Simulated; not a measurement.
# B2Cu2Sm2, r2SCAN +U: a self-consistent calculation at fixed positions

Program: an electronic-structure code (development build), plane waves with its own PAW datasets. The cell is a known structure type with other elements put in, at an estimated volume. It was generated, and needn't be a real material.

## Input

Lengths are in Å, energies in eV and positions fractional. Keys for the starting density, mixing and convergence are left out.

```yaml
crystal:
  lattice:
    - [1.99715473, 3.459169, 0.0]
    - [-1.99715473, 3.459169, 0.0]
    - [0.0, 0.0, 6.80870163]
  atoms:
    - { symbol: B, position: [0.3333, 0.3334, 0.75] }
    - { symbol: B, position: [0.6666, 0.6667, 0.25] }
    - { symbol: Cu, position: [0.3333, 0.3334, 0.25], spin: 1.0 }
    - { symbol: Cu, position: [0.6666, 0.6667, 0.75], spin: 1.0 }
    - { symbol: Sm, position: [0.0, 0.0, 0.0], spin: 5.0 }
    - { symbol: Sm, position: [0.0, 0.0, 0.5], spin: 5.0 }
kpoints:
  mp_grid: { grid: [5, 5, 3], shift: [0.0, 0.0, 0.0] }
magnetization:
  spin_polarized: true
scf:
  occupations: { method: fermi_dirac }
hamiltonian:
  pseudopotentials: { kind: paw }
  xc: r2scan
  hubbard:
    projectors: all-electron-ortho-atomic
    sites:
      - { species: Cu, l: d, u_eff: 6.06 }
      - { species: Sm, l: f, u_eff: 5.38 }
basis:
  ecutwfc: 500
```

## Result

- Free energy: -30088.0940 eV per cell, -5014.6823 eV per atom (its zero depends on the PAW datasets)
- Energy extrapolated to zero smearing: -30088.0537 eV per cell
- Valence electrons: 76
- k-points at the start of the run: 38 (the crystal's symmetry wasn't imposed)
- Spin: collinear
- Total spin moment of the cell: about 11.7 μB

Electrons near each atom are the smooth valence density's integral over a sphere (radii in Å: B 1.15, Cu 1.40, Sm 1.40). The spheres may overlap, only waves up to 11 Å⁻¹ are summed, and the values aren't ionic charges. The spin moments are the program's own, from other spheres that don't overlap.

| Atom | Electrons | Spin moment, μB |
|---|---|---|
| B 1 | 2.58 | 0.22 |
| B 2 | 2.58 | 0.22 |
| Cu 3 | 18.82 | 0.04 |
| Cu 4 | 18.82 | 0.04 |
| Sm 5 | 13.62 | 5.15 |
| Sm 6 | 13.62 | 5.15 |

Long-wave Fourier components of the smooth valence density, as its integral over the cell times exp(-iG·r), in electrons:

| h k l | d, Å | Re | Im |
|---|---|---|---|
| 0 1 0 | 3.459 | 2.26 | 0.01 |
| 1 0 0 | 3.459 | 2.26 | -0.01 |
| 1 1 0 | 3.459 | 2.27 | 0.00 |
| 0 0 2 | 3.404 | -15.1 | 0.00 |
| 0 1 1 | 3.084 | -23.2 | 0.01 |
| 0 1 -1 | 3.084 | 23.1 | -0.01 |
| 1 0 1 | 3.084 | -23.1 | -0.01 |
| 1 0 -1 | 3.084 | 23.2 | 0.01 |
| 1 1 1 | 3.084 | 23.2 | 0.00 |
| 1 1 -1 | 3.084 | -23.2 | 0.00 |
| 0 1 2 | 2.426 | 27.4 | 0.00 |
| 0 1 -2 | 2.426 | 27.4 | 0.00 |
| 1 0 2 | 2.426 | 27.4 | 0.00 |
| 1 0 -2 | 2.426 | 27.4 | 0.00 |

This state isn't known to be the ground state. An open f shell has many self-consistent states, and a run often ends in a higher one.
